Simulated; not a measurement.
# F16, a composed functional: a self-consistent calculation at fixed positions

Program: an electronic-structure code (development build), plane waves with its own PAW datasets. The cell is a known structure type with other elements put in, at an estimated volume. It was generated, and needn't be a real material.

## Input

Lengths are in Å, energies in eV and positions fractional. Keys for the starting density, mixing and convergence are left out.

```yaml
crystal:
  lattice:
    - [6.319532, 0.0, 0.0]
    - [0.0, 6.319532, 0.0]
    - [0.0, 0.0, 4.51817]
  atoms:
    - { symbol: F, position: [0.125, 0.167, 0.107] }
    - { symbol: F, position: [0.333, 0.625, 0.607] }
    - { symbol: F, position: [0.875, 0.833, 0.107] }
    - { symbol: F, position: [0.667, 0.375, 0.607] }
    - { symbol: F, position: [0.625, 0.333, 0.893] }
    - { symbol: F, position: [0.833, 0.875, 0.393] }
    - { symbol: F, position: [0.375, 0.667, 0.893] }
    - { symbol: F, position: [0.167, 0.125, 0.393] }
    - { symbol: F, position: [0.375, 0.333, 0.393] }
    - { symbol: F, position: [0.167, 0.875, 0.893] }
    - { symbol: F, position: [0.625, 0.667, 0.393] }
    - { symbol: F, position: [0.833, 0.125, 0.893] }
    - { symbol: F, position: [0.875, 0.167, 0.607] }
    - { symbol: F, position: [0.667, 0.625, 0.107] }
    - { symbol: F, position: [0.125, 0.833, 0.607] }
    - { symbol: F, position: [0.333, 0.375, 0.107] }
kpoints:
  mp_grid: { grid: [3, 3, 4], shift: [0.5, 0.5, 0.5] }
magnetization:
  spin_polarized: false
scf:
  occupations: { method: fermi_dirac }
  lower_state_search: "off"
hamiltonian:
  pseudopotentials: { kind: paw }
  xc: { exchange: r2scan, correlation: pbe }
basis:
  ecutwfc: 500
```

## Result

- Free energy: -12893.7906 eV per cell, -805.8619 eV per atom (its zero depends on the PAW datasets)
- Energy extrapolated to zero smearing: -12893.7905 eV per cell
- Valence electrons: 112
- k-points at the start of the run: 6
- Spin: not polarised

Electrons near each atom are the smooth valence density's integral over a sphere (radii in Å: F 0.96). The spheres may overlap, only waves up to 11 Å⁻¹ are summed, and the values aren't ionic charges.

| Atom | Electrons |
|---|---|
| F 1 | 6.84 |
| F 2 | 6.84 |
| F 3 | 6.84 |
| F 4 | 6.84 |
| F 5 | 6.84 |
| F 6 | 6.84 |
| F 7 | 6.84 |
| F 8 | 6.84 |
| F 9 | 6.84 |
| F 10 | 6.84 |
| F 11 | 6.84 |
| F 12 | 6.84 |
| F 13 | 6.84 |
| F 14 | 6.84 |
| F 15 | 6.84 |
| F 16 | 6.84 |

Long-wave Fourier components of the smooth valence density, as its integral over the cell times exp(-iG·r), in electrons:

| h k l | d, Å | Re | Im |
|---|---|---|---|
| 1 1 0 | 4.469 | 34.6 | 0.00 |
| 1 -1 0 | 4.469 | 34.6 | 0.00 |
| 1 1 1 | 3.177 | 0.00 | 33.2 |
| 1 1 -1 | 3.177 | 0.00 | -33.2 |
| 1 -1 1 | 3.177 | 0.00 | -33.2 |
| 1 -1 -1 | 3.177 | 0.00 | 33.2 |
| 0 2 0 | 3.160 | -21.6 | 0.00 |
| 2 0 0 | 3.160 | -21.6 | 0.00 |
| 1 2 1 | 2.396 | 7.29 | 0.00 |
| 1 2 -1 | 2.396 | 7.29 | 0.00 |
| 1 -2 1 | 2.396 | -7.29 | 0.00 |
| 1 -2 -1 | 2.396 | -7.29 | 0.00 |
| 2 1 1 | 2.396 | -7.29 | 0.00 |
| 2 1 -1 | 2.396 | -7.29 | 0.00 |

This state isn't known to be the ground state.
